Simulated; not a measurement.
# Al4Li4Se8, a composed functional: a self-consistent calculation at fixed positions

Program: an electronic-structure code (development build), plane waves with its own PAW datasets. The cell is a crystal's, with a point defect. It was generated, and needn't be a real material. It carries a charge of +1 e.

## Input

Lengths are in Å, energies in eV and positions fractional. Keys for the starting density, mixing and convergence are left out.

```yaml
crystal:
  lattice:
    - [6.309005, 0.069408, 0.119155]
    - [0.069408, 6.364239, 0.035307]
    - [0.145083, 0.04299, 7.703569]
  atoms:
    - { symbol: Al, position: [0.177058, 0.170218, 0.984929] }
    - { symbol: Al, position: [0.322665, 0.678761, 0.253323] }
    - { symbol: Al, position: [0.813714, 0.826388, 0.5079] }
    - { symbol: Al, position: [0.675916, 0.327706, 0.757503] }
    - { symbol: Li, position: [0.823831, 0.817951, 0.001398] }
    - { symbol: Li, position: [0.68818, 0.315531, 0.247591] }
    - { symbol: Se, position: [0.183609, 0.185189, 0.500137] }
    - { symbol: Li, position: [0.298386, 0.694977, 0.751349] }
    - { symbol: Se, position: [0.207946, 0.857489, 0.03657] }
    - { symbol: Se, position: [0.674071, 0.70089, 0.273842] }
    - { symbol: Se, position: [0.779183, 0.162209, 0.515116] }
    - { symbol: Se, position: [0.34057, 0.280753, 0.769186] }
    - { symbol: Se, position: [0.723345, 0.651675, 0.731551] }
    - { symbol: Se, position: [0.166911, 0.792789, 0.486937] }
    - { symbol: Li, position: [0.287431, 0.360532, 0.230959] }
    - { symbol: Se, position: [0.833605, 0.215378, 0.978307] }
kpoints:
  mp_grid: { grid: [3, 3, 3], shift: [0.0, 0.0, 0.0] }
magnetization:
  spin_polarized: false
scf:
  occupations: { method: fermi_dirac }
  lower_state_search: "off"
hamiltonian:
  pseudopotentials: { kind: paw }
  xc: { exchange: slater, correlation: lyp }
total_charge: 1
basis:
  ecutwfc: 420
```

## Result

- Free energy: -45568.2861 eV per cell, -2848.0179 eV per atom (its zero depends on the PAW datasets)
- Energy extrapolated to zero smearing: -45568.2536 eV per cell
- Valence electrons: 151
- k-points at the start of the run: 14
- Spin: not polarised

Electrons near each atom are the smooth valence density's integral over a sphere (radii in Å: Al 1.40, Li 1.40, Se 1.40). The spheres may overlap, only waves up to 11 Å⁻¹ are summed, and the values aren't ionic charges.

| Atom | Electrons |
|---|---|
| Al 1 | 3.28 |
| Al 2 | 2.91 |
| Al 3 | 3.19 |
| Al 4 | 3.36 |
| Li 5 | 2.97 |
| Li 6 | 2.97 |
| Se 7 | 15.01 |
| Li 8 | 2.89 |
| Se 9 | 15.45 |
| Se 10 | 15.31 |
| Se 11 | 15.36 |
| Se 12 | 15.46 |
| Se 13 | 15.44 |
| Se 14 | 15.34 |
| Li 15 | 3.06 |
| Se 16 | 15.40 |

Long-wave Fourier components of the smooth valence density, as the integral over the cell of the density times exp(-iG·r), in electrons:

| h k l | d, Å | Re | Im |
|---|---|---|---|
| 0 0 1 | 7.699 | -14.3 | 11.3 |
| 0 1 0 | 6.363 | 11.3 | -2.51 |
| 1 0 0 | 6.304 | 8.56 | 1.82 |
| 1 0 1 | 4.970 | -0.61 | 1.22 |
| 0 1 1 | 4.930 | 15.5 | -3.59 |
| 0 1 -1 | 4.880 | -21.0 | 8.13 |
| 1 0 -1 | 4.790 | -5.61 | 6.79 |
| 1 1 0 | 4.528 | 15.5 | -17.1 |
| 1 -1 0 | 4.431 | 15.7 | -9.78 |
| 1 1 1 | 3.963 | 0.05 | -12.5 |
| 1 -1 1 | 3.872 | -3.25 | 7.43 |
| 0 0 2 | 3.850 | 19.9 | 1.07 |
| 1 1 -1 | 3.845 | 15.4 | 5.16 |
| 1 -1 -1 | 3.809 | -16.9 | -10.3 |

This state isn't known to be the ground state.
